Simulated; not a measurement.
# Fe6Ga6Sc, PBE: a self-consistent calculation at fixed positions

Program: an electronic-structure code (development build), plane waves with its own PAW datasets. The cell is strained, with displaced atoms. It was generated, and needn't be a real material.

## Input

Lengths are in Å, energies in eV and positions fractional. Keys for the starting density, mixing and convergence are left out.

```yaml
crystal:
  lattice:
    - [-0.008707, 0.039148, 4.876953]
    - [4.140448, -4.193585, 2.397491]
    - [4.122823, 4.167809, -2.412146]
  atoms:
    - { symbol: Fe, position: [0.502131, 0.767472, 0.756679] }
    - { symbol: Fe, position: [0.486714, 0.249246, 0.225122] }
    - { symbol: Ga, position: [0.348347, 0.153096, 0.836572] }
    - { symbol: Ga, position: [0.666662, 0.830354, 0.148394] }
    - { symbol: Ga, position: [0.996082, 0.344621, 0.339479] }
    - { symbol: Ga, position: [0.993438, 0.654371, 0.664999] }
    - { symbol: Sc, position: [0.974983, 0.002081, 0.976476] }
    - { symbol: Ga, position: [0.34826, 0.630519, 0.345547] }
    - { symbol: Ga, position: [0.630159, 0.343939, 0.634417] }
    - { symbol: Fe, position: [0.488535, 0.98889, 0.49819] }
    - { symbol: Fe, position: [0.003485, 0.001243, 0.507205] }
    - { symbol: Fe, position: [0.483541, 0.490859, 0.982215] }
    - { symbol: Fe, position: [0.987231, 0.490294, 0.997946] }
kpoints:
  mp_grid: { grid: [4, 3, 3], shift: [0.5, 0.5, 0.5] }
magnetization:
  spin_polarized: false
scf:
  occupations: { method: fermi_dirac }
  lower_state_search: "off"
hamiltonian:
  pseudopotentials: { kind: paw }
  xc: pbe
basis:
  ecutwfc: 420
```

## Result

- Free energy: -51717.9649 eV per cell, -3978.3050 eV per atom (its zero depends on the PAW datasets)
- Energy extrapolated to zero smearing: -51717.5961 eV per cell
- Valence electrons: 185
- k-points at the start of the run: 18
- Spin: not polarised

Electrons near each atom are the smooth valence density's integral over a sphere (radii in Å: Fe 1.40, Ga 1.40, Sc 1.40). The spheres may overlap, only waves up to 11 Å⁻¹ are summed, and the values aren't ionic charges.

| Atom | Electrons |
|---|---|
| Fe 1 | 16.43 |
| Fe 2 | 16.33 |
| Ga 3 | 12.71 |
| Ga 4 | 12.52 |
| Ga 5 | 12.36 |
| Ga 6 | 12.42 |
| Sc 7 | 9.63 |
| Ga 8 | 12.45 |
| Ga 9 | 12.49 |
| Fe 10 | 16.21 |
| Fe 11 | 16.15 |
| Fe 12 | 16.25 |
| Fe 13 | 16.26 |

Long-wave Fourier components of the smooth valence density, as its integral over the cell times exp(-iG·r), in electrons:

| h k l | d, Å | Re | Im |
|---|---|---|---|
| 0 1 0 | 5.909 | -4.24 | -1.60 |
| 0 0 1 | 5.872 | -1.46 | 3.74 |
| 1 0 0 | 4.247 | -22.4 | -0.90 |
| 1 0 -1 | 4.206 | -4.19 | 3.20 |
| 0 1 -1 | 4.200 | -11.4 | -5.19 |
| 1 1 0 | 4.193 | -7.11 | 1.78 |
| 1 1 -1 | 4.188 | -21.8 | 2.91 |
| 0 1 1 | 4.132 | -38.2 | 2.56 |
| 1 -1 0 | 2.998 | -0.22 | 0.16 |
| 1 0 1 | 2.983 | -3.52 | 1.23 |
| 1 -1 -1 | 2.971 | 0.67 | 1.45 |
| 0 2 0 | 2.954 | 10.4 | 4.81 |
| 1 1 1 | 2.952 | -0.80 | 3.56 |
| 1 2 -1 | 2.952 | -3.38 | 1.95 |

This state isn't known to be the ground state.
